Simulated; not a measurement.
# Os2Ga8Ca2, a composed functional: a self-consistent calculation at fixed positions

Program: an electronic-structure code (development build), plane waves with its own PAW datasets. The cell is a known structure type with other elements put in, then strained and with its atoms displaced. It was generated, and needn't be a real material.

## Input

Lengths are in Å, energies in eV and positions fractional. Keys for the starting density, mixing and convergence are left out.

```yaml
crystal:
  lattice:
    - [4.127832, -0.025796, 0.011747]
    - [2.112415, -7.736084, -0.001374]
    - [-0.019468, -0.006389, -6.939682]
  atoms:
    - { symbol: Os, position: [0.794069, 0.423458, 0.761895] }
    - { symbol: Os, position: [0.261186, 0.566379, 0.268842] }
    - { symbol: Ga, position: [0.924769, 0.154278, 0.733413] }
    - { symbol: Ga, position: [0.082542, 0.852779, 0.218615] }
    - { symbol: Ga, position: [0.528605, 0.959002, 0.98807] }
    - { symbol: Ga, position: [0.50414, 0.999321, 0.49051] }
    - { symbol: Ca, position: [0.079493, 0.773453, 0.749323] }
    - { symbol: Ca, position: [0.870337, 0.235382, 0.24044] }
    - { symbol: Ga, position: [0.292915, 0.362992, 0.976589] }
    - { symbol: Ga, position: [0.668283, 0.61526, 0.472071] }
    - { symbol: Ga, position: [0.695644, 0.594565, 0.06566] }
    - { symbol: Ga, position: [0.298631, 0.357959, 0.547248] }
kpoints:
  mp_grid: { grid: [5, 3, 3], shift: [0.5, 0.0, 0.5] }
magnetization:
  spin_polarized: false
scf:
  occupations: { method: fermi_dirac }
  lower_state_search: "off"
hamiltonian:
  pseudopotentials: { kind: paw }
  xc: { exchange: slater, correlation: pbe }
basis:
  ecutwfc: 420
```

## Result

- Free energy: -54945.1700 eV per cell, -4578.7642 eV per atom (its zero depends on the PAW datasets)
- Energy extrapolated to zero smearing: -54945.0652 eV per cell
- Valence electrons: 156
- k-points at the start of the run: 23
- Spin: not polarised

Electrons near each atom are the smooth valence density's integral over a sphere (radii in Å: Os 1.40, Ga 1.40, Ca 1.40). The spheres may overlap, only waves up to 11 Å⁻¹ are summed, and the values aren't ionic charges.

| Atom | Electrons |
|---|---|
| Os 1 | 15.33 |
| Os 2 | 15.24 |
| Ga 3 | 12.55 |
| Ga 4 | 12.29 |
| Ga 5 | 11.87 |
| Ga 6 | 11.80 |
| Ca 7 | 8.51 |
| Ca 8 | 8.54 |
| Ga 9 | 12.23 |
| Ga 10 | 12.36 |
| Ga 11 | 12.41 |
| Ga 12 | 12.23 |

Long-wave Fourier components of the smooth valence density, as its integral over the cell times exp(-iG·r), in electrons:

| h k l | d, Å | Re | Im |
|---|---|---|---|
| 0 1 0 | 7.723 | -20.9 | -1.89 |
| 0 0 1 | 6.940 | 0.53 | -1.22 |
| 0 1 1 | 5.167 | 21.3 | 4.96 |
| 0 1 -1 | 5.157 | -21.1 | -0.37 |
| 1 1 0 | 4.000 | -0.94 | -4.23 |
| 1 0 0 | 3.975 | -3.63 | 1.92 |
| 0 2 0 | 3.861 | 14.9 | 7.54 |
| 1 1 -1 | 3.473 | -9.65 | 4.57 |
| 0 0 2 | 3.470 | 0.94 | -6.40 |
| 1 0 -1 | 3.458 | 16.2 | -3.96 |
| 1 1 1 | 3.458 | 10.3 | -6.27 |
| 1 0 1 | 3.441 | -9.35 | 7.94 |
| 0 2 1 | 3.377 | -9.98 | 6.39 |
| 0 2 -1 | 3.372 | 11.1 | 14.6 |

This state isn't known to be the ground state.
